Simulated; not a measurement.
# Ta2P2Li2, B3LYP: a self-consistent calculation at fixed positions

Program: an electronic-structure code (development build), plane waves with its own PAW datasets. The cell is a known structure type with other elements put in, at an estimated volume. It was generated, and needn't be a real material.

## Input

Lengths are in Å, energies in eV and positions fractional. Keys for the starting density, mixing and convergence are left out.

```yaml
crystal:
  lattice:
    - [4.258016, 0.0, 0.0]
    - [0.0, 4.258016, 0.0]
    - [0.0, 0.0, 6.137189]
  atoms:
    - { symbol: Ta, position: [0.0, 0.0, 0.0] }
    - { symbol: Ta, position: [0.5, 0.5, 0.0] }
    - { symbol: P, position: [0.0, 0.5, 0.7638] }
    - { symbol: P, position: [0.5, 0.0, 0.2362] }
    - { symbol: Li, position: [0.0, 0.0, 0.5] }
    - { symbol: Li, position: [0.5, 0.5, 0.5] }
kpoints:
  mp_grid: { grid: [3, 3, 2], shift: [0, 0, 0] }
magnetization:
  spin_polarized: false
scf:
  occupations: { method: fermi_dirac, width: 0.0166 }
hamiltonian:
  pseudopotentials: { kind: paw }
  xc: b3lyp
basis:
  ecutwfc: 420
```

## Result

The hybrid ran on the mesh above. Its free energy and density were then corrected to a 4×4×3 mesh, by adding the change that a BLYP run showed between the two meshes.

- Free energy: -21822.4503 eV per cell, -3637.0751 eV per atom (its zero depends on the PAW datasets)
- Valence electrons: 42
- k-points at the start of the run: 6
- Spin: not polarised

Electrons near each atom are the smooth valence density's integral over a sphere (radii in Å: Ta 1.40, P 1.39, Li 1.40). The spheres may overlap, only waves up to 11 Å⁻¹ are summed, and the values aren't ionic charges.

| Atom | Electrons |
|---|---|
| Ta 1 | 11.21 |
| Ta 2 | 11.21 |
| P 3 | 4.84 |
| P 4 | 4.84 |
| Li 5 | 2.65 |
| Li 6 | 2.65 |

Long-wave Fourier components of the smooth valence density, as its integral over the cell times exp(-iG·r), in electrons:

| h k l | d, Å | Re | Im |
|---|---|---|---|
| 0 0 1 | 6.137 | 17.3 | 0.00 |
| 0 1 1 | 3.498 | 0.00 | -4.81 |
| 0 1 -1 | 3.498 | 0.00 | 4.81 |
| 1 0 1 | 3.498 | 0.00 | 4.81 |
| 1 0 -1 | 3.498 | 0.00 | -4.81 |
| 0 0 2 | 3.069 | 13.4 | 0.00 |
| 1 1 0 | 3.011 | 12.9 | 0.00 |
| 1 -1 0 | 3.011 | 12.9 | 0.00 |
| 1 1 1 | 2.703 | 7.75 | 0.00 |
| 1 1 -1 | 2.703 | 7.75 | 0.00 |
| 1 -1 1 | 2.703 | 7.75 | 0.00 |
| 1 -1 -1 | 2.703 | 7.75 | 0.00 |
| 0 1 2 | 2.490 | 0.00 | -0.42 |
| 0 1 -2 | 2.490 | 0.00 | 0.42 |

This state isn't known to be the ground state.
